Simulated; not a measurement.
# HSi, LDA: a self-consistent calculation at fixed positions

Program: an electronic-structure code (development build), plane waves with its own PAW datasets. The system is an isolated atom, molecule or cluster in a periodic box.

## Input

Lengths are in Å, energies in eV and positions fractional. Keys for the starting density, mixing and convergence are left out.

```yaml
crystal:
  lattice:
    - [8.699394, 0.0, 0.0]
    - [0.0, 8.699394, 0.0]
    - [0.0, 0.0, 8.699394]
  atoms:
    - { symbol: H, position: [0.5, 0.5, 0.418842577], spin: 0.5 }
    - { symbol: Si, position: [0.5, 0.5, 0.581157423], spin: 0.5 }
kpoints:
  mp_grid: { grid: [1, 1, 1], shift: [0.0, 0.0, 0.0] }
magnetization:
  spin_polarized: true
scf:
  occupations: { method: fermi_dirac }
hamiltonian:
  pseudopotentials: { kind: paw }
  xc: lda
basis:
  ecutwfc: 420
```

## Result

- Free energy: -619.8261 eV per cell, -309.9130 eV per atom (its zero depends on the PAW datasets)
- Energy extrapolated to zero smearing: -619.7566 eV per cell
- Valence electrons: 5
- k-points at the start of the run: 1
- Spin: collinear
- Total spin moment of the cell: about 1.0 μB

Electrons near each atom are the smooth valence density's integral over a sphere (radii in Å: H 0.66, Si 1.40). The spheres may overlap, only waves up to 11 Å⁻¹ are summed, and the values aren't ionic charges. The spin moments are the program's own, from other spheres that don't overlap.

| Atom | Electrons | Spin moment, μB |
|---|---|---|
| H 1 | 0.76 | 0.00 |
| Si 2 | 3.00 | 0.05 |

Long-wave Fourier components of the smooth valence density, as its integral over the cell times exp(-iG·r), in electrons:

| h k l | d, Å | Re | Im |
|---|---|---|---|
| 0 0 1 | 8.699 | -3.70 | 1.21 |
| 0 1 0 | 8.699 | -4.36 | 0.00 |
| 1 0 0 | 8.699 | -4.36 | 0.00 |
| 0 1 1 | 6.151 | 3.25 | -0.98 |
| 0 1 -1 | 6.151 | 3.25 | 0.98 |
| 1 0 1 | 6.151 | 3.25 | -0.98 |
| 1 0 -1 | 6.151 | 3.25 | 0.98 |
| 1 1 0 | 6.151 | 3.83 | 0.00 |
| 1 -1 0 | 6.151 | 3.83 | 0.00 |
| 1 1 1 | 5.023 | -2.87 | 0.79 |
| 1 1 -1 | 5.023 | -2.87 | -0.79 |
| 1 -1 1 | 5.023 | -2.87 | 0.79 |
| 1 -1 -1 | 5.023 | -2.87 | -0.79 |
| 0 0 2 | 4.350 | 1.33 | -0.98 |

This state isn't known to be the ground state.
